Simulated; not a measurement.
# TmB2Ru2, PBE: a self-consistent calculation at fixed positions

Program: an electronic-structure code (development build), plane waves with its own PAW datasets. The cell is a known structure type with other elements put in, then strained and with its atoms displaced. It was generated, and needn't be a real material.

## Input

Lengths are in Å, energies in eV and positions fractional. Keys for the starting density, mixing and convergence are left out.

```yaml
crystal:
  lattice:
    - [0.013824, 3.723305, -0.031463]
    - [3.800054, 0.013824, -0.06717]
    - [1.985292, 1.905265, -4.444018]
  atoms:
    - { symbol: Tm, position: [0.006339, 0.026116, 0.9942], spin: -0.62 }
    - { symbol: B, position: [0.381475, 0.409272, 0.231099] }
    - { symbol: B, position: [0.629344, 0.655378, 0.724631] }
    - { symbol: Ru, position: [0.765445, 0.210113, 0.480852], spin: 4.95 }
    - { symbol: Ru, position: [0.185632, 0.741498, 0.517411], spin: 4.95 }
kpoints:
  mp_grid: { grid: [5, 5, 4], shift: [0.5, 0.0, 0.5] }
magnetization:
  spin_polarized: true
scf:
  occupations: { method: fermi_dirac }
  lower_state_search: "off"
hamiltonian:
  pseudopotentials: { kind: paw }
  xc: pbe
basis:
  ecutwfc: 420
```

## Result

- Free energy: -24981.0173 eV per cell, -4996.2035 eV per atom (its zero depends on the PAW datasets)
- Valence electrons: 61
- Spin: collinear
- Total spin moment of the cell: about -1.6 μB

Electrons near each atom are the smooth valence density's integral over a sphere (radii in Å: Tm 1.40, B 1.15, Ru 1.40). The spheres may overlap, only waves up to 11 Å⁻¹ are summed, and the values aren't ionic charges. The spin moments are the program's own, from other spheres that don't overlap.

| Atom | Electrons | Spin moment, μB |
|---|---|---|
| Tm 1 | 21.09 | -1.51 |
| B 2 | 2.92 | 0.00 |
| B 3 | 3.41 | 0.00 |
| Ru 4 | 15.90 | -0.05 |
| Ru 5 | 15.91 | -0.05 |

Long-wave Fourier components of the smooth valence density, as its integral over the cell times exp(-iG·r), in electrons:

| h k l | d, Å | Re | Im |
|---|---|---|---|
| 0 0 1 | 4.392 | -6.18 | 0.54 |
| 0 1 1 | 3.532 | 10.0 | -2.79 |
| 1 0 1 | 3.448 | 11.8 | -0.79 |
| 0 1 0 | 3.442 | 16.5 | -1.95 |
| 1 0 0 | 3.408 | 19.8 | 0.25 |
| 1 1 1 | 2.668 | 0.29 | -8.03 |
| 1 -1 0 | 2.650 | 0.57 | 2.18 |
| 0 1 2 | 2.360 | 19.3 | -0.34 |
| 1 0 2 | 2.320 | 14.7 | 0.76 |
| 1 1 2 | 2.318 | 26.6 | 2.86 |
| 1 0 -1 | 2.283 | 9.09 | -1.92 |
| 1 -1 -1 | 2.282 | 25.5 | 1.06 |
| 0 1 -1 | 2.280 | 14.0 | -2.91 |
| 1 -1 1 | 2.256 | 26.1 | 2.15 |

This state isn't known to be the ground state. An open f shell has many self-consistent states, and a run often ends in a higher one.
